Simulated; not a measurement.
# Co2MnSn, LDA with spin-orbit coupling: a self-consistent calculation at fixed positions

Program: an electronic-structure code (development build), plane waves with its own PAW datasets. The cell is a known structure type with other elements put in, then strained and with its atoms displaced. It was generated, and needn't be a real material.

## Input

Lengths are in Å, energies in eV and positions fractional. Keys for the starting density, mixing and convergence are left out.

```yaml
crystal:
  lattice:
    - [0.16637, 2.907414, 2.84943]
    - [3.099092, 0.050743, 2.965057]
    - [3.135021, 3.058971, 0.014813]
  atoms:
    - { symbol: Co, position: [0.253252, 0.250202, 0.257741] }
    - { symbol: Co, position: [0.760242, 0.741047, 0.752458] }
    - { symbol: Mn, position: [0.001891, 0.995785, 0.997732] }
    - { symbol: Sn, position: [0.514653, 0.501252, 0.492824] }
kpoints:
  mp_grid: { grid: [6, 5, 5], shift: [0.5, 0.0, 0.0] }
magnetization:
  noncollinear: true
  spin_orbit: true
scf:
  occupations: { method: methfessel_paxton, width: 0.0541 }
hamiltonian:
  pseudopotentials: { kind: paw_fr }
  xc: lda
basis:
  ecutwfc: 420
```

## Result

- Free energy: -19847.6627 eV per cell, -4961.9157 eV per atom (its zero depends on the PAW datasets)
- Energy extrapolated to zero smearing: -19847.6628 eV per cell
- Valence electrons: 63
- k-points at the start of the run: 75
- Spin: spinor wavefunctions, with every site's spin moment under 0.01 μB

Electrons near each atom are the smooth valence density's integral over a sphere (radii in Å: Co 1.39, Mn 1.40, Sn 1.40). The spheres may overlap, only waves up to 11 Å⁻¹ are summed, and the values aren't ionic charges.

| Atom | Electrons |
|---|---|
| Co 1 | 17.00 |
| Co 2 | 16.97 |
| Mn 3 | 14.72 |
| Sn 4 | 12.77 |

Long-wave Fourier components of the smooth valence density, as the integral over the cell of the density times exp(-iG·r), in electrons:

| h k l | d, Å | Re | Im |
|---|---|---|---|
| 1 1 1 | 3.503 | 2.78 | 0.81 |
| 0 0 1 | 3.483 | 1.70 | -0.24 |
| 0 1 0 | 3.432 | 1.38 | 0.35 |
| 1 0 0 | 3.255 | 2.84 | 0.65 |
| 0 1 1 | 3.026 | -6.68 | 0.86 |
| 1 0 1 | 2.951 | -6.66 | 1.52 |
| 1 1 0 | 2.896 | -6.78 | -0.27 |
| 1 1 2 | 2.189 | 34.5 | -1.33 |
| 1 2 1 | 2.142 | 33.9 | -0.31 |
| 0 1 -1 | 2.106 | 33.3 | 0.99 |
| 1 0 -1 | 2.046 | 32.4 | -1.13 |
| 1 -1 0 | 2.044 | 32.3 | -2.09 |
| 2 1 1 | 2.030 | 32.1 | -2.37 |
| 1 2 2 | 1.867 | 0.94 | 0.63 |

A later search on this cell and these settings reached a state 329 meV per atom lower, so the state above isn't the ground state.
